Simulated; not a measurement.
# ReO3Ba, r2SCAN: a self-consistent calculation at fixed positions

Program: an electronic-structure code (development build), plane waves with its own PAW datasets. The cell is a known structure type with other elements put in, at an estimated volume. It was generated, and needn't be a real material.

## Input

Lengths are in Å, energies in eV and positions fractional. Keys for the starting density, mixing and convergence are left out.

```yaml
crystal:
  lattice:
    - [4.0190079, 0.0, 0.0]
    - [0.0, 4.0190079, 0.0]
    - [0.0, 0.0, 4.0190079]
  atoms:
    - { symbol: Re, position: [0.0, 0.0, 0.0], spin: -0.12 }
    - { symbol: O, position: [0.5, 0.0, 0.0] }
    - { symbol: O, position: [0.0, 0.5, 0.0] }
    - { symbol: O, position: [0.0, 0.0, 0.5] }
    - { symbol: Ba, position: [0.5, 0.5, 0.5] }
kpoints:
  mp_grid: { grid: [5, 5, 5], shift: [0.0, 0.0, 0.0] }
magnetization:
  spin_polarized: true
scf:
  occupations: { method: fermi_dirac, width: 0.0328 }
  lower_state_search: "off"
hamiltonian:
  pseudopotentials: { kind: paw }
  xc: r2scan
basis:
  ecutwfc: 500
```

## Result

- Free energy: -18554.3418 eV per cell, -3710.8684 eV per atom (its zero depends on the PAW datasets)
- Valence electrons: 43
- Spin: collinear
- Total spin moment of the cell: about -0.8 μB

Electrons near each atom are the smooth valence density's integral over a sphere (radii in Å: Re 1.40, O 0.95, Ba 1.40). The spheres may overlap, only waves up to 11 Å⁻¹ are summed, and the values aren't ionic charges. The spin moments are the program's own, from other spheres that don't overlap.

| Atom | Electrons | Spin moment, μB |
|---|---|---|
| Re 1 | 14.16 | -0.40 |
| O 2 | 5.79 | -0.06 |
| O 3 | 5.79 | -0.06 |
| O 4 | 5.79 | -0.06 |
| Ba 5 | 7.44 | 0.00 |

Long-wave Fourier components of the smooth valence density, as its integral over the cell times exp(-iG·r), in electrons:

| h k l | d, Å | Re | Im |
|---|---|---|---|
| 0 0 1 | 4.019 | 10.2 | 0.00 |
| 0 1 0 | 4.019 | 10.2 | 0.00 |
| 1 0 0 | 4.019 | 10.2 | 0.00 |
| 0 1 1 | 2.842 | 6.38 | 0.00 |
| 0 1 -1 | 2.842 | 6.38 | 0.00 |
| 1 0 1 | 2.842 | 6.38 | 0.00 |
| 1 0 -1 | 2.842 | 6.38 | 0.00 |
| 1 1 0 | 2.842 | 6.38 | 0.00 |
| 1 -1 0 | 2.842 | 6.38 | 0.00 |
| 1 1 1 | 2.320 | -6.83 | 0.00 |
| 1 1 -1 | 2.320 | -6.83 | 0.00 |
| 1 -1 1 | 2.320 | -6.83 | 0.00 |
| 1 -1 -1 | 2.320 | -6.83 | 0.00 |
| 0 0 2 | 2.010 | 14.7 | 0.00 |

This state isn't known to be the ground state.
